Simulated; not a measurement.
# ZnI2, PBE: a self-consistent calculation at fixed positions

Program: an electronic-structure code (development build), plane waves with its own PAW datasets. The cell matches entry 9009122 of the Crystallography Open Database, at 1.044 times its volume per atom.

## Input

Lengths are in Å, energies in eV and positions fractional. Keys for the starting density, mixing and convergence are left out.

```yaml
crystal:
  lattice:
    - [4.310972, 0.0, 0.0]
    - [-2.155486, 3.733414, 0.0]
    - [0.0, 0.0, 6.633825]
  atoms:
    - { symbol: Zn, position: [0.0, 0.0, 0.0] }
    - { symbol: I, position: [0.33333, 0.66667, 0.25] }
    - { symbol: I, position: [0.66667, 0.33333, 0.75] }
kpoints:
  mp_grid: { grid: [5, 5, 3], shift: [0.0, 0.0, 0.5] }
magnetization:
  spin_polarized: false
scf:
  occupations: { method: fermi_dirac }
  lower_state_search: "off"
hamiltonian:
  pseudopotentials: { kind: paw }
  xc: pbe
basis:
  ecutwfc: 420
```

## Result

- Free energy: -18346.1067 eV per cell, -6115.3689 eV per atom (its zero depends on the PAW datasets)
- Energy extrapolated to zero smearing: -18346.1067 eV per cell
- Valence electrons: 46
- k-points at the start of the run: 12
- Spin: not polarised

Electrons near each atom are the smooth valence density's integral over a sphere (radii in Å: Zn 1.40, I 1.40). The spheres may overlap, only waves up to 11 Å⁻¹ are summed, and the values aren't ionic charges.

| Atom | Electrons |
|---|---|
| Zn 1 | 10.80 |
| I 2 | 15.04 |
| I 3 | 15.04 |

Long-wave Fourier components of the smooth valence density, as the integral over the cell of the density times exp(-iG·r), in electrons:

| h k l | d, Å | Re | Im |
|---|---|---|---|
| 0 0 1 | 6.634 | 10.9 | 0.00 |
| 0 1 0 | 3.733 | -2.66 | 0.00 |
| 1 0 0 | 3.733 | -2.66 | 0.00 |
| 1 -1 0 | 3.733 | -2.66 | 0.00 |
| 0 0 2 | 3.317 | -13.1 | 0.00 |
| 0 1 1 | 3.254 | 27.4 | 0.00 |
| 0 1 -1 | 3.254 | -10.0 | 0.00 |
| 1 0 1 | 3.254 | -10.0 | 0.00 |
| 1 0 -1 | 3.254 | 27.4 | 0.00 |
| 1 -1 1 | 3.254 | 27.4 | 0.00 |
| 1 -1 -1 | 3.254 | -10.0 | 0.00 |
| 0 1 2 | 2.480 | 15.9 | 0.00 |
| 0 1 -2 | 2.480 | 15.8 | 0.00 |
| 1 0 2 | 2.480 | 15.8 | 0.00 |

This state isn't known to be the ground state.
